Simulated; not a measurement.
# Pd4Sn4Sr4, r2SCAN: a self-consistent calculation at fixed positions

Program: an electronic-structure code (development build), plane waves with its own PAW datasets. The cell is a known structure type with other elements put in, at an estimated volume. It was generated, and needn't be a real material.

## Input

Lengths are in Å, energies in eV and positions fractional. Keys for the starting density, mixing and convergence are left out.

```yaml
crystal:
  lattice:
    - [7.616566, 0.0, 0.0]
    - [0.0, 4.691978, 0.0]
    - [0.0, 0.0, 7.970203]
  atoms:
    - { symbol: Pd, position: [0.29831, 0.25, 0.39391] }
    - { symbol: Pd, position: [0.20169, 0.75, 0.89391] }
    - { symbol: Pd, position: [0.79831, 0.25, 0.10609] }
    - { symbol: Pd, position: [0.70169, 0.75, 0.60609] }
    - { symbol: Sn, position: [0.16234, 0.25, 0.07482] }
    - { symbol: Sn, position: [0.33766, 0.75, 0.57482] }
    - { symbol: Sn, position: [0.66234, 0.25, 0.42518] }
    - { symbol: Sn, position: [0.83766, 0.75, 0.92518] }
    - { symbol: Sr, position: [0.0183, 0.25, 0.68232] }
    - { symbol: Sr, position: [0.4817, 0.75, 0.18232] }
    - { symbol: Sr, position: [0.5183, 0.25, 0.81768] }
    - { symbol: Sr, position: [0.9817, 0.75, 0.31768] }
kpoints:
  mp_grid: { grid: [3, 4, 3], shift: [0.5, 0.5, 0.0] }
magnetization:
  spin_polarized: false
scf:
  occupations: { method: methfessel_paxton, width: 0.0887 }
  lower_state_search: "off"
hamiltonian:
  pseudopotentials: { kind: paw }
  xc: r2scan
basis:
  ecutwfc: 500
```

## Result

- Free energy: -66327.3856 eV per cell, -5527.2821 eV per atom (its zero depends on the PAW datasets)
- Energy extrapolated to zero smearing: -66327.3853 eV per cell
- Valence electrons: 168
- k-points at the start of the run: 8
- Spin: not polarised

Electrons near each atom are the smooth valence density's integral over a sphere (radii in Å: Pd 1.40, Sn 1.40, Sr 1.40). The spheres may overlap, only waves up to 11 Å⁻¹ are summed, and the values aren't ionic charges.

| Atom | Electrons |
|---|---|
| Pd 1 | 17.38 |
| Pd 2 | 17.38 |
| Pd 3 | 17.38 |
| Pd 4 | 17.38 |
| Sn 5 | 12.36 |
| Sn 6 | 12.36 |
| Sn 7 | 12.36 |
| Sn 8 | 12.36 |
| Sr 9 | 8.09 |
| Sr 10 | 8.09 |
| Sr 11 | 8.09 |
| Sr 12 | 8.09 |

Long-wave Fourier components of the smooth valence density, as its integral over the cell times exp(-iG·r), in electrons:

| h k l | d, Å | Re | Im |
|---|---|---|---|
| 1 0 1 | 5.506 | 24.2 | 0.00 |
| 1 0 -1 | 5.506 | 24.2 | 0.00 |
| 0 1 1 | 4.043 | -30.7 | 0.00 |
| 0 1 -1 | 4.043 | 30.7 | 0.00 |
| 0 0 2 | 3.985 | 20.5 | 0.00 |
| 2 0 0 | 3.808 | -40.0 | 0.00 |
| 1 1 1 | 3.571 | 12.2 | 0.00 |
| 1 1 -1 | 3.571 | 12.2 | 0.00 |
| 1 -1 1 | 3.571 | -12.2 | 0.00 |
| 1 -1 -1 | 3.571 | -12.2 | 0.00 |
| 1 0 2 | 3.531 | 21.3 | 0.00 |
| 1 0 -2 | 3.531 | -21.3 | 0.00 |
| 2 0 1 | 3.436 | 7.86 | 0.00 |
| 2 0 -1 | 3.436 | -7.86 | 0.00 |

This state isn't known to be the ground state.
